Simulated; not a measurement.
# Li3In3Au3, r2SCAN: a self-consistent calculation at fixed positions

Program: an electronic-structure code (development build), plane waves with its own PAW datasets. The cell is a known structure type with other elements put in, at an estimated volume. It was generated, and needn't be a real material.

## Input

Lengths are in Å, energies in eV and positions fractional. Keys for the starting density, mixing and convergence are left out.

```yaml
crystal:
  lattice:
    - [3.562721, 6.170813, 0.0]
    - [-3.562721, 6.170813, 0.0]
    - [0.0, 0.0, 3.617418]
  atoms:
    - { symbol: Li, position: [0.585, 0.415, 0.5] }
    - { symbol: Li, position: [0.415, 0.0, 0.5] }
    - { symbol: Li, position: [0.0, 0.585, 0.5] }
    - { symbol: In, position: [0.245, 0.755, 0.0] }
    - { symbol: In, position: [0.755, 0.0, 0.0] }
    - { symbol: In, position: [0.0, 0.245, 0.0] }
    - { symbol: Au, position: [0.0, 0.0, 0.5] }
    - { symbol: Au, position: [0.3333, 0.3334, 0.0] }
    - { symbol: Au, position: [0.6667, 0.6666, 0.0] }
kpoints:
  mp_grid: { grid: [3, 3, 5], shift: [0.0, 0.0, 0.5] }
magnetization:
  spin_polarized: false
scf:
  occupations: { method: fermi_dirac, width: 0.129 }
  lower_state_search: "off"
hamiltonian:
  pseudopotentials: { kind: paw }
  xc: r2scan
basis:
  ecutwfc: 500
```

## Result

- Free energy: -56943.5639 eV per cell, -6327.0627 eV per atom (its zero depends on the PAW datasets)
- Energy extrapolated to zero smearing: -56943.4878 eV per cell
- Valence electrons: 105
- k-points at the start of the run: 12
- Spin: not polarised

Electrons near each atom are the smooth valence density's integral over a sphere (radii in Å: Li 1.40, In 1.40, Au 1.40). The spheres may overlap, only waves up to 11 Å⁻¹ are summed, and the values aren't ionic charges.

| Atom | Electrons |
|---|---|
| Li 1 | 2.71 |
| Li 2 | 2.71 |
| Li 3 | 2.71 |
| In 4 | 11.78 |
| In 5 | 11.78 |
| In 6 | 11.78 |
| Au 7 | 18.48 |
| Au 8 | 17.94 |
| Au 9 | 17.94 |

Long-wave Fourier components of the smooth valence density, as its integral over the cell times exp(-iG·r), in electrons:

| h k l | d, Å | Re | Im |
|---|---|---|---|
| 0 1 0 | 6.171 | 9.93 | 0.00 |
| 1 0 0 | 6.171 | 9.95 | 0.00 |
| 1 1 0 | 6.171 | 9.95 | 0.00 |
| 0 0 1 | 3.617 | 33.7 | 0.00 |
| 1 2 0 | 3.563 | 29.5 | 12.9 |
| 1 -1 0 | 3.563 | 29.5 | 12.9 |
| 2 1 0 | 3.563 | 29.5 | -12.9 |
| 0 1 1 | 3.121 | -14.7 | 0.00 |
| 0 1 -1 | 3.121 | -14.7 | 0.00 |
| 1 0 1 | 3.121 | -14.7 | 0.00 |
| 1 0 -1 | 3.121 | -14.7 | 0.00 |
| 1 1 1 | 3.121 | -14.7 | 0.00 |
| 1 1 -1 | 3.121 | -14.7 | 0.00 |
| 0 2 0 | 3.085 | -4.02 | 0.00 |

This state isn't known to be the ground state.
